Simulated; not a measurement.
# Mn2P2Mg2, PBE0: a self-consistent calculation at fixed positions

Program: an electronic-structure code (development build), plane waves with its own PAW datasets. The cell is a known structure type with other elements put in, at an estimated volume. It was generated, and needn't be a real material.

## Input

Lengths are in Å, energies in eV and positions fractional. Keys for the starting density, mixing and convergence are left out.

```yaml
crystal:
  lattice:
    - [3.954258, 0.0, 0.0]
    - [0.0, 3.954258, 0.0]
    - [0.0, 0.0, 6.526019]
  atoms:
    - { symbol: Mn, position: [0.75, 0.25, 0.5] }
    - { symbol: Mn, position: [0.25, 0.75, 0.5] }
    - { symbol: P, position: [0.25, 0.25, 0.7483] }
    - { symbol: P, position: [0.75, 0.75, 0.2517] }
    - { symbol: Mg, position: [0.25, 0.25, 0.1623] }
    - { symbol: Mg, position: [0.75, 0.75, 0.8377] }
kpoints:
  mp_grid: { grid: [3, 3, 2], shift: [0, 0, 0] }
magnetization:
  spin_polarized: false
scf:
  occupations: { method: methfessel_paxton, width: 0.0625 }
hamiltonian:
  pseudopotentials: { kind: paw }
  xc: pbe0
basis:
  ecutwfc: 420
```

## Result

The hybrid ran on the mesh above. Its free energy and density were then corrected to a 5×5×3 mesh, by adding the change that a PBE run showed between the two meshes.

- Free energy: -13155.0206 eV per cell, -2192.5034 eV per atom (its zero depends on the PAW datasets)
- Valence electrons: 60
- k-points at the start of the run: 6
- Spin: not polarised

Electrons near each atom are the smooth valence density's integral over a sphere (radii in Å: Mn 1.40, P 1.39, Mg 1.40). The spheres may overlap, only waves up to 11 Å⁻¹ are summed, and the values aren't ionic charges.

| Atom | Electrons |
|---|---|
| Mn 1 | 14.44 |
| Mn 2 | 14.44 |
| P 3 | 4.57 |
| P 4 | 4.57 |
| Mg 5 | 8.90 |
| Mg 6 | 8.90 |

Long-wave Fourier components of the smooth valence density, as its integral over the cell times exp(-iG·r), in electrons:

| h k l | d, Å | Re | Im |
|---|---|---|---|
| 0 0 1 | 6.526 | -18.2 | 0.00 |
| 0 1 1 | 3.382 | -8.22 | 0.00 |
| 0 1 -1 | 3.382 | 8.22 | 0.00 |
| 1 0 1 | 3.382 | -8.22 | 0.00 |
| 1 0 -1 | 3.382 | 8.22 | 0.00 |
| 0 0 2 | 3.263 | 11.0 | 0.00 |
| 1 1 0 | 2.796 | 3.03 | 0.00 |
| 1 -1 0 | 2.796 | -3.03 | 0.00 |
| 1 1 1 | 2.570 | -25.6 | 0.00 |
| 1 1 -1 | 2.570 | -25.6 | 0.00 |
| 1 -1 1 | 2.570 | 25.6 | 0.00 |
| 1 -1 -1 | 2.570 | 25.6 | 0.00 |
| 0 1 2 | 2.517 | -11.5 | 0.00 |
| 0 1 -2 | 2.517 | 11.5 | 0.00 |

This state isn't known to be the ground state.
